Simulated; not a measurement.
# Eu2Sb2Se8Cd2, r2SCAN: a self-consistent calculation at fixed positions

Program: an electronic-structure code (development build), plane waves with its own PAW datasets. The cell is a known structure type with other elements put in, at an estimated volume. It was generated, and needn't be a real material.

## Input

Lengths are in Å, energies in eV and positions fractional. Keys for the starting density, mixing and convergence are left out.

```yaml
crystal:
  lattice:
    - [-10.933991, 0.0, 0.0]
    - [0.0, -5.40344, 3.393325]
    - [0.0, 5.40344, 3.393325]
  atoms:
    - { symbol: Eu, position: [0.5, 0.64195, 0.64195] }
    - { symbol: Eu, position: [0.0, 0.64195, 0.64195] }
    - { symbol: Sb, position: [0.25, 0.93498, 0.37542] }
    - { symbol: Sb, position: [0.75, 0.37542, 0.93498] }
    - { symbol: Se, position: [0.25, 0.33542, 0.46238] }
    - { symbol: Se, position: [0.75, 0.46238, 0.33542] }
    - { symbol: Se, position: [0.42509, 0.71081, 0.17155] }
    - { symbol: Se, position: [0.57491, 0.17155, 0.71081] }
    - { symbol: Se, position: [0.07491, 0.71081, 0.17155] }
    - { symbol: Se, position: [0.92509, 0.17155, 0.71081] }
    - { symbol: Se, position: [0.75, 0.75185, 0.92877] }
    - { symbol: Se, position: [0.25, 0.92877, 0.75185] }
    - { symbol: Cd, position: [0.25, 0.3709, 0.03446] }
    - { symbol: Cd, position: [0.75, 0.03446, 0.3709] }
kpoints:
  mp_grid: { grid: [2, 3, 3], shift: [0.0, 0.0, 0.0] }
magnetization:
  spin_polarized: false
scf:
  occupations: { method: fermi_dirac, width: 0.0371 }
  lower_state_search: standard
hamiltonian:
  pseudopotentials: { kind: paw }
  xc: r2scan
basis:
  ecutwfc: 500
```

## Result

- Free energy: -90913.8783 eV per cell, -6493.8485 eV per atom (its zero depends on the PAW datasets)
- Energy extrapolated to zero smearing: -90913.8383 eV per cell
- Valence electrons: 232
- k-points at the start of the run: 8
- Spin: not polarised

Electrons near each atom are the smooth valence density's integral over a sphere (radii in Å: Eu 1.40, Sb 1.40, Se 1.40, Cd 1.40). The spheres may overlap, only waves up to 11 Å⁻¹ are summed, and the values aren't ionic charges.

| Atom | Electrons |
|---|---|
| Eu 1 | 14.65 |
| Eu 2 | 14.65 |
| Sb 3 | 13.46 |
| Sb 4 | 13.46 |
| Se 5 | 15.19 |
| Se 6 | 15.19 |
| Se 7 | 15.15 |
| Se 8 | 15.15 |
| Se 9 | 15.15 |
| Se 10 | 15.15 |
| Se 11 | 15.19 |
| Se 12 | 15.19 |
| Cd 13 | 18.66 |
| Cd 14 | 18.66 |

Long-wave Fourier components of the smooth valence density, as its integral over the cell times exp(-iG·r), in electrons:

| h k l | d, Å | Re | Im |
|---|---|---|---|
| 0 0 1 | 5.747 | -11.5 | 8.71 |
| 0 1 0 | 5.747 | -11.5 | 8.71 |
| 2 0 0 | 5.467 | -55.1 | 0.00 |
| 0 1 -1 | 5.403 | -35.9 | 0.00 |
| 1 0 1 | 5.087 | -11.2 | 0.71 |
| 1 0 -1 | 5.087 | 11.2 | 0.71 |
| 1 1 0 | 5.087 | 11.2 | -0.71 |
| 1 -1 0 | 5.087 | -11.2 | -0.71 |
| 1 1 -1 | 4.844 | -19.0 | 0.00 |
| 1 -1 1 | 4.844 | 19.0 | 0.00 |
| 2 0 1 | 3.961 | -10.8 | 33.3 |
| 2 0 -1 | 3.961 | -10.8 | -33.3 |
| 2 1 0 | 3.961 | -10.8 | 33.3 |
| 2 -1 0 | 3.961 | -10.8 | -33.3 |

This state isn't known to be the ground state.
